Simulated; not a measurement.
# Li2O8P2Pt2, PBE: a self-consistent calculation at fixed positions

Program: an electronic-structure code (development build), plane waves with its own PAW datasets. The cell is a slab in vacuum. It was generated, and needn't be a real material.

## Input

Lengths are in Å, energies in eV and positions fractional. Keys for the starting density, mixing and convergence are left out.

```yaml
crystal:
  lattice:
    - [6.395703, 0.0, 0.0]
    - [0.038309, -8.135738, 0.0]
    - [0.0, 0.0, 18.57939076]
  atoms:
    - { symbol: Li, position: [0.762378, 0.957922, 0.53230363] }
    - { symbol: Li, position: [0.284092, 0.304807, 0.53455184] }
    - { symbol: O, position: [0.983492, 0.370032, 0.53176702] }
    - { symbol: O, position: [0.445609, 0.882013, 0.53503888] }
    - { symbol: O, position: [0.057966, 0.855118, 0.54250384] }
    - { symbol: O, position: [0.541976, 0.371721, 0.52696727] }
    - { symbol: P, position: [0.767958, 0.276145, 0.53576318] }
    - { symbol: P, position: [0.237979, 0.978788, 0.53500518] }
    - { symbol: O, position: [0.736552, 0.661796, 0.45749616] }
    - { symbol: O, position: [0.243088, 0.085668, 0.47048515] }
    - { symbol: O, position: [0.253584, 0.568335, 0.46193112] }
    - { symbol: O, position: [0.754732, 0.148711, 0.46662513] }
    - { symbol: Pt, position: [0.000899, 0.643271, 0.53797173] }
    - { symbol: Pt, position: [0.503417, 0.613792, 0.54244436] }
kpoints:
  mp_grid: { grid: [3, 3, 1], shift: [0.0, 0.0, 0.0] }
magnetization:
  spin_polarized: false
scf:
  occupations: { method: fermi_dirac, width: 0.1352 }
  lower_state_search: "off"
hamiltonian:
  pseudopotentials: { kind: paw }
  xc: pbe
efield:
  axis: 3
  dipole_correction: true
basis:
  ecutwfc: 420
```

## Result

- Free energy: -31496.2882 eV per cell, -2249.7349 eV per atom (its zero depends on the PAW datasets)
- Energy extrapolated to zero smearing: -31496.0106 eV per cell
- Valence electrons: 100
- k-points at the start of the run: 5
- Spin: not polarised

Electrons near each atom are the smooth valence density's integral over a sphere (radii in Å: Li 1.40, O 0.95, P 1.39, Pt 1.40). The spheres may overlap, only waves up to 11 Å⁻¹ are summed, and the values aren't ionic charges.

| Atom | Electrons |
|---|---|
| Li 1 | 2.97 |
| Li 2 | 3.52 |
| O 3 | 5.77 |
| O 4 | 5.82 |
| O 5 | 6.06 |
| O 6 | 5.79 |
| P 7 | 7.05 |
| P 8 | 8.58 |
| O 9 | 5.30 |
| O 10 | 5.81 |
| O 11 | 5.31 |
| O 12 | 5.63 |
| Pt 13 | 17.13 |
| Pt 14 | 16.73 |

Long-wave Fourier components of the smooth valence density, as its integral over the cell times exp(-iG·r), in electrons:

| h k l | d, Å | Re | Im |
|---|---|---|---|
| 0 0 1 | 18.579 | -95.9 | 11.7 |
| 0 0 2 | 9.290 | 84.5 | -21.5 |
| 0 1 0 | 8.136 | -17.7 | 18.1 |
| 0 1 1 | 7.452 | 11.9 | -20.9 |
| 0 1 -1 | 7.452 | 21.7 | -13.3 |
| 1 0 0 | 6.396 | 0.28 | -1.56 |
| 0 0 3 | 6.193 | -67.9 | 28.2 |
| 0 1 2 | 6.120 | -5.33 | 21.4 |
| 0 1 -2 | 6.120 | -23.6 | 7.01 |
| 1 0 1 | 6.047 | 0.51 | 1.72 |
| 1 0 -1 | 6.047 | -1.07 | 1.38 |
| 1 0 2 | 5.268 | -1.19 | -1.83 |
| 1 0 -2 | 5.268 | 1.75 | -1.16 |
| 1 1 0 | 5.040 | 6.49 | -2.49 |

This state isn't known to be the ground state.
